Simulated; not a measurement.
# Ba2NH, LDA with spin-orbit coupling: a self-consistent calculation at fixed positions

Program: an electronic-structure code (development build), plane waves with its own PAW datasets. The cell is a crystal's, with a point defect. It was generated, and needn't be a real material.

## Input

Lengths are in Å, energies in eV and positions fractional. Keys for the starting density, mixing and convergence are left out.

```yaml
crystal:
  lattice:
    - [4.158777, 0.012474, -0.03128]
    - [-2.068586, 3.546093, -0.003873]
    - [-0.060276, -2.406447, 6.899606]
  atoms:
    - { symbol: Ba, position: [0.527124, 0.028067, 0.517087] }
    - { symbol: "N", position: [0.176552, 0.435309, 0.71547] }
    - { symbol: Ba, position: [0.77002, 0.547658, 0.295212] }
    - { symbol: H, position: [0.971691, 0.000918, 0.017127] }
kpoints:
  mp_grid: { grid: [5, 5, 3], shift: [0.5, 0.5, 0.0] }
magnetization:
  noncollinear: true
  spin_orbit: true
scf:
  occupations: { method: fermi_dirac }
hamiltonian:
  pseudopotentials: { kind: paw_fr }
  xc: lda
basis:
  ecutwfc: 420
```

## Result

- Free energy: -11952.5718 eV per cell, -2988.1429 eV per atom (its zero depends on the PAW datasets)
- Energy extrapolated to zero smearing: -11952.5242 eV per cell
- Valence electrons: 26
- k-points at the start of the run: 38
- Spin: spinor wavefunctions, with every site's spin moment under 0.01 μB

Electrons near each atom are the smooth valence density's integral over a sphere (radii in Å: Ba 1.40, N 1.02, H 0.66). The spheres may overlap, only waves up to 11 Å⁻¹ are summed, and the values aren't ionic charges.

| Atom | Electrons |
|---|---|
| Ba 1 | 7.72 |
| N 2 | 4.34 |
| Ba 3 | 7.62 |
| H 4 | 0.49 |

Long-wave Fourier components of the smooth valence density, as its integral over the cell times exp(-iG·r), in electrons:

| h k l | d, Å | Re | Im |
|---|---|---|---|
| 0 0 1 | 6.886 | -10.1 | -2.05 |
| 1 0 0 | 3.534 | -1.25 | 1.83 |
| 1 -1 0 | 3.531 | -3.03 | -0.35 |
| 0 1 -1 | 3.507 | -4.33 | -0.18 |
| 0 0 2 | 3.443 | -1.93 | -0.17 |
| 1 0 -1 | 3.418 | -2.80 | -1.62 |
| 1 -1 1 | 3.374 | -2.71 | -0.90 |
| 0 1 0 | 3.348 | -2.39 | -0.97 |
| 1 -1 -1 | 2.952 | 10.1 | 1.50 |
| 0 1 -2 | 2.942 | 10.4 | 1.06 |
| 1 0 1 | 2.927 | 9.27 | -0.08 |
| 1 0 -2 | 2.739 | -1.12 | 0.73 |
| 1 -1 2 | 2.695 | 0.42 | 0.34 |
| 0 1 1 | 2.679 | 1.23 | 0.43 |

A later search on this cell and these settings reached a state 1.1 meV per atom lower, so the state above isn't the ground state.
